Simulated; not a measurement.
# Pt4Bi2S6, PBE: a self-consistent calculation at fixed positions

Program: an electronic-structure code (development build), plane waves with its own PAW datasets. The cell is disordered. It was generated, and needn't be a real material.

## Input

Lengths are in Å, energies in eV and positions fractional. Keys for the starting density, mixing and convergence are left out.

```yaml
crystal:
  lattice:
    - [7.048944, -0.266544, -1.091371]
    - [-0.433934, 7.129611, -0.552098]
    - [0.546824, 1.157905, 5.514864]
  atoms:
    - { symbol: Pt, position: [0.147504, 0.605487, 0.443669] }
    - { symbol: Pt, position: [0.905109, 0.297145, 0.07654] }
    - { symbol: Pt, position: [0.73891, 0.449238, 0.486561] }
    - { symbol: Pt, position: [0.332022, 0.307377, 0.202863] }
    - { symbol: Bi, position: [0.170355, 0.194035, 0.702808] }
    - { symbol: Bi, position: [0.609456, 0.0185, 0.458155] }
    - { symbol: S, position: [0.061769, 0.924519, 0.11544] }
    - { symbol: S, position: [0.703377, 0.953527, 0.973753] }
    - { symbol: S, position: [0.936253, 0.834215, 0.689801] }
    - { symbol: S, position: [0.297378, 0.819036, 0.818936] }
    - { symbol: S, position: [0.488309, 0.688386, 0.20829] }
    - { symbol: S, position: [0.452829, 0.510625, 0.775534] }
kpoints:
  mp_grid: { grid: [3, 3, 3], shift: [0.0, 0.0, 0.0] }
magnetization:
  spin_polarized: false
scf:
  occupations: { method: fermi_dirac }
  lower_state_search: "off"
hamiltonian:
  pseudopotentials: { kind: paw }
  xc: pbe
basis:
  ecutwfc: 420
```

## Result

- Free energy: -80289.0795 eV per cell, -6690.7566 eV per atom (its zero depends on the PAW datasets)
- Energy extrapolated to zero smearing: -80288.9224 eV per cell
- Valence electrons: 138
- k-points at the start of the run: 14
- Spin: not polarised

Electrons near each atom are the smooth valence density's integral over a sphere (radii in Å: Pt 1.40, Bi 1.40, S 1.32). The spheres may overlap, only waves up to 11 Å⁻¹ are summed, and the values aren't ionic charges.

| Atom | Electrons |
|---|---|
| Pt 1 | 16.57 |
| Pt 2 | 16.54 |
| Pt 3 | 16.53 |
| Pt 4 | 16.61 |
| Bi 5 | 12.60 |
| Bi 6 | 12.57 |
| S 7 | 4.98 |
| S 8 | 5.06 |
| S 9 | 5.05 |
| S 10 | 5.05 |
| S 11 | 5.01 |
| S 12 | 5.01 |

Long-wave Fourier components of the smooth valence density, as its integral over the cell times exp(-iG·r), in electrons:

| h k l | d, Å | Re | Im |
|---|---|---|---|
| 1 0 0 | 7.103 | 6.83 | -6.72 |
| 0 1 0 | 7.088 | -14.4 | -21.7 |
| 0 0 1 | 5.612 | -16.4 | -13.8 |
| 1 -1 0 | 5.226 | -5.68 | 8.11 |
| 1 1 0 | 4.831 | -2.73 | 0.43 |
| 0 1 1 | 4.676 | 3.67 | 0.06 |
| 1 0 -1 | 4.517 | 4.78 | -8.91 |
| 1 0 1 | 4.297 | 6.99 | 1.61 |
| 0 1 -1 | 4.167 | 21.2 | -22.5 |
| 1 -1 -1 | 4.087 | 11.2 | 5.35 |
| 1 1 1 | 3.747 | 17.3 | -9.23 |
| 1 -1 1 | 3.607 | 18.0 | 21.1 |
| 1 1 -1 | 3.582 | -4.14 | -15.4 |
| 2 0 0 | 3.551 | -15.6 | -5.82 |

This state isn't known to be the ground state.
